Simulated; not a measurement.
# Ir2S2Tl, LC-ωPBE: a self-consistent calculation at fixed positions

Program: an electronic-structure code (development build), plane waves with its own PAW datasets. The cell is a known structure type with other elements put in, at an estimated volume. It was generated, and needn't be a real material.

## Input

Lengths are in Å, energies in eV and positions fractional. Keys for the starting density, mixing and convergence are left out.

```yaml
crystal:
  lattice:
    - [0.0, 3.896988, 0.0]
    - [3.896988, 0.0, 0.0]
    - [1.948494, 1.948494, -6.561779]
  atoms:
    - { symbol: Ir, position: [0.75, 0.25, 0.5], spin: 1.0 }
    - { symbol: Ir, position: [0.25, 0.75, 0.5], spin: 1.0 }
    - { symbol: S, position: [0.36, 0.36, 0.28] }
    - { symbol: S, position: [0.64, 0.64, 0.72] }
    - { symbol: Tl, position: [0.0, 0.0, 0.0] }
kpoints:
  mp_grid: { grid: [3, 3, 2], shift: [0, 0, 0] }
magnetization:
  spin_polarized: true
scf:
  occupations: { method: fermi_dirac, width: 0.1153 }
hamiltonian:
  pseudopotentials: { kind: paw }
  xc: lc_wpbe
basis:
  ecutwfc: 420
```

## Result

The hybrid ran on the mesh above. Its free energy and density were then corrected to a 5×5×3 mesh, by adding the change that a PBE run showed between the two meshes.

- Free energy: -37087.3475 eV per cell, -7417.4695 eV per atom (its zero depends on the PAW datasets)
- Valence electrons: 59
- k-points at the start of the run: 8
- Spin: collinear, with every site's spin moment under 0.01 μB

Electrons near each atom are the smooth valence density's integral over a sphere (radii in Å: Ir 1.40, S 1.32, Tl 1.40). The spheres may overlap, only waves up to 11 Å⁻¹ are summed, and the values aren't ionic charges.

| Atom | Electrons |
|---|---|
| Ir 1 | 16.13 |
| Ir 2 | 16.13 |
| S 3 | 5.50 |
| S 4 | 5.50 |
| Tl 5 | 11.11 |

Long-wave Fourier components of the smooth valence density, as its integral over the cell times exp(-iG·r), in electrons:

| h k l | d, Å | Re | Im |
|---|---|---|---|
| 0 0 1 | 6.562 | -20.9 | 0.00 |
| 0 1 0 | 3.736 | 3.99 | 0.00 |
| 1 0 0 | 3.736 | 3.99 | 0.00 |
| 0 1 1 | 3.736 | 3.99 | 0.00 |
| 1 0 1 | 3.736 | 3.99 | 0.00 |
| 0 0 2 | 3.281 | 23.5 | 0.00 |
| 0 1 -1 | 2.910 | 10.8 | 0.00 |
| 1 0 -1 | 2.910 | 10.8 | 0.00 |
| 0 1 2 | 2.910 | 10.8 | 0.00 |
| 1 0 2 | 2.910 | 10.8 | 0.00 |
| 1 1 1 | 2.756 | -7.49 | 0.00 |
| 1 -1 0 | 2.756 | -7.47 | 0.00 |
| 1 1 0 | 2.541 | 21.5 | 0.00 |
| 1 1 2 | 2.541 | 21.5 | 0.00 |

This state isn't known to be the ground state.
